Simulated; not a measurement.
# Zr2N2Cl2, PBE: a self-consistent calculation at fixed positions

Program: an electronic-structure code (development build), plane waves with its own PAW datasets. The cell is a known structure type with other elements put in, then strained and with its atoms displaced. It was generated, and needn't be a real material.

## Input

Lengths are in Å, energies in eV and positions fractional. Keys for the starting density, mixing and convergence are left out.

```yaml
crystal:
  lattice:
    - [3.994049, -0.0009, 0.001553]
    - [-0.000783, 3.473617, -0.000527]
    - [0.003283, -0.001279, 8.443123]
  atoms:
    - { symbol: Zr, position: [0.010462, 0.501467, 0.094514] }
    - { symbol: Zr, position: [0.497285, 0.995967, 0.906889] }
    - { symbol: "N", position: [0.005759, 0.005255, 0.964464] }
    - { symbol: "N", position: [0.490023, 0.495546, 0.041845] }
    - { symbol: Cl, position: [0.004673, 0.995209, 0.351379] }
    - { symbol: Cl, position: [0.518497, 0.487277, 0.646767] }
kpoints:
  mp_grid: { grid: [5, 5, 2], shift: [0.5, 0.0, 0.0] }
magnetization:
  spin_polarized: false
scf:
  occupations: { method: fermi_dirac }
  lower_state_search: "off"
hamiltonian:
  pseudopotentials: { kind: paw }
  xc: pbe
basis:
  ecutwfc: 420
```

## Result

- Free energy: -11304.2765 eV per cell, -1884.0461 eV per atom (its zero depends on the PAW datasets)
- Energy extrapolated to zero smearing: -11304.2764 eV per cell
- Valence electrons: 48
- k-points at the start of the run: 26
- Spin: not polarised

Electrons near each atom are the smooth valence density's integral over a sphere (radii in Å: Zr 1.40, N 1.02, Cl 1.28). The spheres may overlap, only waves up to 11 Å⁻¹ are summed, and the values aren't ionic charges.

| Atom | Electrons |
|---|---|
| Zr 1 | 10.63 |
| Zr 2 | 10.54 |
| N 3 | 5.21 |
| N 4 | 5.20 |
| Cl 5 | 6.17 |
| Cl 6 | 6.16 |

Long-wave Fourier components of the smooth valence density, as the integral over the cell of the density times exp(-iG·r), in electrons:

| h k l | d, Å | Re | Im |
|---|---|---|---|
| 0 0 1 | 8.443 | 19.3 | -0.32 |
| 0 0 2 | 4.222 | 10.9 | -0.40 |
| 1 0 0 | 3.994 | 0.03 | -0.65 |
| 1 0 1 | 3.611 | -0.71 | -14.0 |
| 1 0 -1 | 3.609 | 0.77 | 11.8 |
| 0 1 0 | 3.474 | 0.01 | -0.21 |
| 0 1 -1 | 3.213 | -0.21 | -2.44 |
| 0 1 1 | 3.212 | 0.38 | 2.60 |
| 1 0 2 | 2.902 | 0.10 | -1.59 |
| 1 0 -2 | 2.900 | -0.18 | 0.42 |
| 0 0 3 | 2.814 | 9.14 | -0.17 |
| 0 1 -2 | 2.683 | 0.51 | -18.1 |
| 0 1 2 | 2.682 | -0.25 | 18.0 |
| 1 -1 0 | 2.622 | 1.84 | -0.28 |

This state isn't known to be the ground state.
